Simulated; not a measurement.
# In2Na2, r2SCAN: a self-consistent calculation at fixed positions

Program: an electronic-structure code (development build), plane waves with its own PAW datasets. The cell is a crystal's, with a point defect. It was generated, and needn't be a real material.

## Input

Lengths are in Å, energies in eV and positions fractional. Keys for the starting density, mixing and convergence are left out.

```yaml
crystal:
  lattice:
    - [-0.078869, 3.701198, 3.676428]
    - [3.687852, -0.040907, 3.638466]
    - [3.592881, 3.568266, 0.054063]
  atoms:
    - { symbol: In, position: [0.50144, 0.531577, 0.450708] }
    - { symbol: Na, position: [0.776871, 0.746427, 0.80363] }
    - { symbol: In, position: [0.084475, 0.94513, 0.014328] }
    - { symbol: Na, position: [0.330561, 0.237169, 0.224769] }
kpoints:
  mp_grid: { grid: [4, 4, 5], shift: [0.5, 0.0, 0.0] }
magnetization:
  spin_polarized: false
scf:
  occupations: { method: gaussian, width: 0.0304 }
  lower_state_search: "off"
hamiltonian:
  pseudopotentials: { kind: paw }
  xc: r2scan
basis:
  ecutwfc: 500
```

## Result

- Free energy: -14200.9093 eV per cell, -3550.2273 eV per atom (its zero depends on the PAW datasets)
- Energy extrapolated to zero smearing: -14200.9084 eV per cell
- Valence electrons: 44
- k-points at the start of the run: 40
- Spin: not polarised

Electrons near each atom are the smooth valence density's integral over a sphere (radii in Å: In 1.40, Na 1.40). The spheres may overlap, only waves up to 11 Å⁻¹ are summed, and the values aren't ionic charges.

| Atom | Electrons |
|---|---|
| In 1 | 11.44 |
| Na 2 | 8.41 |
| In 3 | 11.42 |
| Na 4 | 8.38 |

Long-wave Fourier components of the smooth valence density, as the integral over the cell of the density times exp(-iG·r), in electrons:

| h k l | d, Å | Re | Im |
|---|---|---|---|
| 1 0 0 | 4.316 | -3.72 | -3.98 |
| 0 1 0 | 4.256 | 0.06 | 5.19 |
| 1 1 1 | 4.195 | -1.81 | -3.00 |
| 0 0 1 | 4.112 | 4.05 | -4.09 |
| 0 1 1 | 3.677 | 3.59 | 3.75 |
| 1 0 1 | 3.651 | 2.62 | 3.39 |
| 1 1 0 | 3.630 | 3.65 | 0.55 |
| 1 -1 0 | 2.655 | 22.2 | -8.55 |
| 2 1 1 | 2.607 | 20.5 | -12.2 |
| 1 2 1 | 2.590 | 24.6 | -4.08 |
| 1 0 -1 | 2.576 | 23.0 | -7.61 |
| 0 1 -1 | 2.542 | 23.3 | 1.28 |
| 1 1 2 | 2.531 | 22.0 | -4.88 |
| 2 0 1 | 2.246 | -2.30 | -7.33 |

This state isn't known to be the ground state.
